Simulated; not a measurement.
# BeSb2Te4, r2SCAN: a self-consistent calculation at fixed positions

Program: an electronic-structure code (development build), plane waves with its own PAW datasets. The cell is a slab in vacuum. It was generated, and needn't be a real material.

## Input

Lengths are in Å, energies in eV and positions fractional. Keys for the starting density, mixing and convergence are left out.

```yaml
crystal:
  lattice:
    - [13.83733, 0.0, 0.0]
    - [-0.008039, 4.330862, 0.0]
    - [0.0, 0.0, 20.3302103]
  atoms:
    - { symbol: Be, position: [0.959086, 0.780235, 0.48860282] }
    - { symbol: Sb, position: [0.287958, 0.258851, 0.4740088] }
    - { symbol: Sb, position: [0.716778, 0.298947, 0.50350965] }
    - { symbol: Te, position: [0.355664, 0.718772, 0.52776917] }
    - { symbol: Te, position: [0.604832, 0.758339, 0.44516488] }
    - { symbol: Te, position: [0.867589, 0.192115, 0.418097] }
    - { symbol: Te, position: [0.071401, 0.248753, 0.581903] }
kpoints:
  mp_grid: { grid: [2, 4, 1], shift: [0.5, 0.5, 0.0] }
magnetization:
  spin_polarized: false
scf:
  occupations: { method: fermi_dirac, width: 0.0129 }
  lower_state_search: "off"
hamiltonian:
  pseudopotentials: { kind: paw }
  xc: r2scan
efield:
  axis: 3
  dipole_correction: true
basis:
  ecutwfc: 500
```

## Result

- Free energy: -41066.3321 eV per cell, -5866.6189 eV per atom (its zero depends on the PAW datasets)
- Energy extrapolated to zero smearing: -41066.3318 eV per cell
- Valence electrons: 96
- k-points at the start of the run: 4
- Spin: not polarised

Electrons near each atom are the smooth valence density's integral over a sphere (radii in Å: Be 1.31, Sb 1.40, Te 1.40). The spheres may overlap, only waves up to 11 Å⁻¹ are summed, and the values aren't ionic charges.

| Atom | Electrons |
|---|---|
| Be 1 | 1.03 |
| Sb 2 | 13.10 |
| Sb 3 | 12.94 |
| Te 4 | 14.24 |
| Te 5 | 14.03 |
| Te 6 | 14.07 |
| Te 7 | 13.87 |

Long-wave Fourier components of the smooth valence density, as its integral over the cell times exp(-iG·r), in electrons:

| h k l | d, Å | Re | Im |
|---|---|---|---|
| 0 0 1 | 20.330 | -89.0 | -4.76 |
| 1 0 0 | 13.837 | -1.95 | 2.56 |
| 1 0 1 | 11.439 | 15.9 | 2.89 |
| 1 0 -1 | 11.439 | -7.48 | -6.32 |
| 0 0 2 | 10.165 | 70.6 | 8.53 |
| 1 0 2 | 8.192 | -29.6 | -8.44 |
| 1 0 -2 | 8.192 | 9.93 | 7.47 |
| 2 0 0 | 6.919 | -14.8 | 4.33 |
| 0 0 3 | 6.777 | -46.3 | -10.6 |
| 2 0 1 | 6.550 | 22.1 | 0.40 |
| 2 0 -1 | 6.550 | 9.04 | -9.21 |
| 1 0 3 | 6.086 | 38.6 | 12.5 |
| 1 0 -3 | 6.086 | -5.93 | -6.12 |
| 2 0 2 | 5.720 | -27.6 | -3.49 |

This state isn't known to be the ground state.
